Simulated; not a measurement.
# Pb2Br2F2, PBE: a self-consistent calculation at fixed positions

Program: an electronic-structure code (development build), plane waves with its own PAW datasets. The cell is strained, with displaced atoms. It was generated, and needn't be a real material.

## Input

Lengths are in Å, energies in eV and positions fractional. Keys for the starting density, mixing and convergence are left out.

```yaml
crystal:
  lattice:
    - [4.218359, -0.007517, 0.009316]
    - [-0.007517, 4.235056, 0.096868]
    - [0.016916, 0.175891, 7.80798]
  atoms:
    - { symbol: Pb, position: [0.984159, 0.507283, 0.195205] }
    - { symbol: Pb, position: [0.543574, 0.988707, 0.826964] }
    - { symbol: Br, position: [0.938066, 0.50634, 0.640498] }
    - { symbol: Br, position: [0.507947, 0.057726, 0.341904] }
    - { symbol: F, position: [0.515219, 0.521427, 0.997323] }
    - { symbol: F, position: [0.033649, 0.001862, 0.02271] }
kpoints:
  mp_grid: { grid: [4, 4, 3], shift: [0.5, 0.5, 0.5] }
magnetization:
  spin_polarized: false
scf:
  occupations: { method: methfessel_paxton, width: 0.0418 }
  lower_state_search: "off"
hamiltonian:
  pseudopotentials: { kind: paw }
  xc: pbe
basis:
  ecutwfc: 420
```

## Result

- Free energy: -31000.0402 eV per cell, -5166.6734 eV per atom (its zero depends on the PAW datasets)
- Energy extrapolated to zero smearing: -31000.0402 eV per cell
- Valence electrons: 56
- k-points at the start of the run: 24
- Spin: not polarised

Electrons near each atom are the smooth valence density's integral over a sphere (radii in Å: Pb 1.40, Br 1.40, F 0.96). The spheres may overlap, only waves up to 11 Å⁻¹ are summed, and the values aren't ionic charges.

| Atom | Electrons |
|---|---|
| Pb 1 | 11.75 |
| Pb 2 | 11.75 |
| Br 3 | 6.06 |
| Br 4 | 6.08 |
| F 5 | 6.68 |
| F 6 | 6.67 |

Long-wave Fourier components of the smooth valence density, as its integral over the cell times exp(-iG·r), in electrons:

| h k l | d, Å | Re | Im |
|---|---|---|---|
| 0 0 1 | 7.802 | 16.1 | -1.96 |
| 0 1 0 | 4.232 | -0.26 | 0.44 |
| 1 0 0 | 4.218 | -0.15 | 4.80 |
| 0 0 2 | 3.901 | -2.97 | -0.08 |
| 0 1 1 | 3.793 | 0.12 | 11.0 |
| 1 0 1 | 3.718 | -3.83 | -11.1 |
| 1 0 -1 | 3.704 | 1.17 | 10.3 |
| 0 1 -1 | 3.651 | 3.06 | -7.20 |
| 1 -1 0 | 2.993 | -8.76 | -1.55 |
| 1 1 0 | 2.982 | -9.18 | -1.18 |
| 0 1 2 | 2.935 | 1.61 | 14.4 |
| 1 0 2 | 2.870 | -1.89 | -19.0 |
| 1 0 -2 | 2.858 | -0.69 | 14.0 |
| 1 -1 -1 | 2.822 | 10.9 | 0.72 |

This state isn't known to be the ground state.
